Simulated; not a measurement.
# Ce3Pd4Pb2, PBE: a self-consistent calculation at fixed positions

Program: an electronic-structure code (development build), plane waves with its own PAW datasets. The cell is a crystal's, with a point defect. It was generated, and needn't be a real material.

## Input

Lengths are in Å, energies in eV and positions fractional. Keys for the starting density, mixing and convergence are left out.

```yaml
crystal:
  lattice:
    - [7.987267, -0.018911, 0.020274]
    - [-0.018911, 7.934636, -0.042449]
    - [0.009909, -0.020747, 3.901472]
  atoms:
    - { symbol: Ce, position: [0.179312, 0.688927, 0.531131] }
    - { symbol: Ce, position: [0.835466, 0.315453, 0.495062] }
    - { symbol: Ce, position: [0.680938, 0.837938, 0.519528] }
    - { symbol: Pd, position: [0.394224, 0.850766, 0.038438] }
    - { symbol: Pd, position: [0.137569, 0.374523, 0.947067] }
    - { symbol: Pd, position: [0.628097, 0.106934, 0.03123] }
    - { symbol: Pd, position: [0.873366, 0.62617, 0.998942] }
    - { symbol: Pb, position: [0.995517, 0.996596, 0.981462] }
    - { symbol: Pb, position: [0.506652, 0.500663, 0.032108] }
kpoints:
  mp_grid: { grid: [3, 3, 5], shift: [0.0, 0.0, 0.0] }
magnetization:
  spin_polarized: false
scf:
  occupations: { method: fermi_dirac }
  lower_state_search: "off"
hamiltonian:
  pseudopotentials: { kind: paw }
  xc: pbe
basis:
  ecutwfc: 420
```

## Result

- Free energy: -71435.2702 eV per cell, -7937.2522 eV per atom (its zero depends on the PAW datasets)
- Energy extrapolated to zero smearing: -71434.9168 eV per cell
- Valence electrons: 136
- k-points at the start of the run: 23
- Spin: not polarised

Electrons near each atom are the smooth valence density's integral over a sphere (radii in Å: Ce 1.40, Pd 1.40, Pb 1.40). The spheres may overlap, only waves up to 11 Å⁻¹ are summed, and the values aren't ionic charges.

| Atom | Electrons |
|---|---|
| Ce 1 | 9.32 |
| Ce 2 | 9.29 |
| Ce 3 | 9.36 |
| Pd 4 | 17.29 |
| Pd 5 | 17.13 |
| Pd 6 | 17.25 |
| Pd 7 | 17.27 |
| Pb 8 | 12.06 |
| Pb 9 | 12.01 |

Long-wave Fourier components of the smooth valence density, as its integral over the cell times exp(-iG·r), in electrons:

| h k l | d, Å | Re | Im |
|---|---|---|---|
| 1 0 0 | 7.987 | 3.15 | 10.7 |
| 0 1 0 | 7.934 | -3.08 | 12.3 |
| 1 -1 0 | 5.642 | -19.1 | 13.9 |
| 1 1 0 | 5.616 | -7.42 | 1.52 |
| 2 0 0 | 3.994 | 7.62 | -4.82 |
| 0 2 0 | 3.967 | 5.42 | 6.15 |
| 0 0 1 | 3.901 | 53.1 | -0.31 |
| 2 -1 0 | 3.574 | 27.7 | -4.49 |
| 2 1 0 | 3.561 | -20.6 | -3.95 |
| 1 -2 0 | 3.560 | -25.9 | 6.03 |
| 1 2 0 | 3.546 | 22.3 | 0.21 |
| 0 1 -1 | 3.516 | -0.94 | 2.41 |
| 1 0 1 | 3.512 | -0.81 | 6.91 |
| 1 0 -1 | 3.498 | -8.10 | -12.9 |

This state isn't known to be the ground state.
